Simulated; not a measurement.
# Se2Ni2, a composed functional: a self-consistent calculation at fixed positions

Program: an electronic-structure code (development build), plane waves with its own PAW datasets. The cell matches entry 2022343 of the Crystallography Open Database, at 1.000 times its volume per atom.

## Input

Lengths are in Å, energies in eV and positions fractional. Keys for the starting density, mixing and convergence are left out.

```yaml
crystal:
  lattice:
    - [3.6616852, 0.0, 0.0]
    - [-1.8308476, 3.17111637, 0.0]
    - [0.0, 0.0, 5.35797489]
  atoms:
    - { symbol: Se, position: [0.33333, 0.66667, 0.25] }
    - { symbol: Se, position: [0.66667, 0.33333, 0.75] }
    - { symbol: Ni, position: [0.0, 0.0, 0.0] }
    - { symbol: Ni, position: [0.0, 0.0, 0.5] }
kpoints:
  mp_grid: { grid: [6, 6, 4], shift: [0.0, 0.0, 0.0] }
magnetization:
  spin_polarized: false
scf:
  occupations: { method: fermi_dirac }
  lower_state_search: "off"
hamiltonian:
  pseudopotentials: { kind: paw }
  xc:
    exchange: { pbe: { weight: 1.0, kappa: 0.872, mu: 0.1876 } }
    correlation: pbe
basis:
  ecutwfc: 420
```

## Result

- Free energy: -22562.2994 eV per cell, -5640.5748 eV per atom (its zero depends on the PAW datasets)
- Energy extrapolated to zero smearing: -22562.2498 eV per cell
- Valence electrons: 68
- k-points at the start of the run: 21
- Spin: not polarised

Electrons near each atom are the smooth valence density's integral over a sphere (radii in Å: Se 1.40, Ni 1.38). The spheres may overlap, only waves up to 11 Å⁻¹ are summed, and the values aren't ionic charges.

| Atom | Electrons |
|---|---|
| Se 1 | 15.08 |
| Se 2 | 15.08 |
| Ni 3 | 17.70 |
| Ni 4 | 17.70 |

Long-wave Fourier components of the smooth valence density, as its integral over the cell times exp(-iG·r), in electrons:

| h k l | d, Å | Re | Im |
|---|---|---|---|
| 0 1 0 | 3.171 | 16.7 | 0.00 |
| 1 0 0 | 3.171 | 16.7 | 0.00 |
| 1 -1 0 | 3.171 | 16.7 | 0.00 |
| 0 1 1 | 2.729 | 17.6 | 0.00 |
| 0 1 -1 | 2.729 | -17.6 | 0.00 |
| 1 0 1 | 2.729 | -17.6 | 0.00 |
| 1 0 -1 | 2.729 | 17.6 | 0.00 |
| 1 -1 1 | 2.729 | 17.6 | 0.00 |
| 1 -1 -1 | 2.729 | -17.6 | 0.00 |
| 0 0 2 | 2.679 | 5.64 | 0.00 |
| 0 1 2 | 2.046 | 29.3 | 0.00 |
| 0 1 -2 | 2.046 | 29.3 | 0.00 |
| 1 0 2 | 2.046 | 29.3 | 0.00 |
| 1 0 -2 | 2.046 | 29.3 | 0.00 |

This state isn't known to be the ground state.
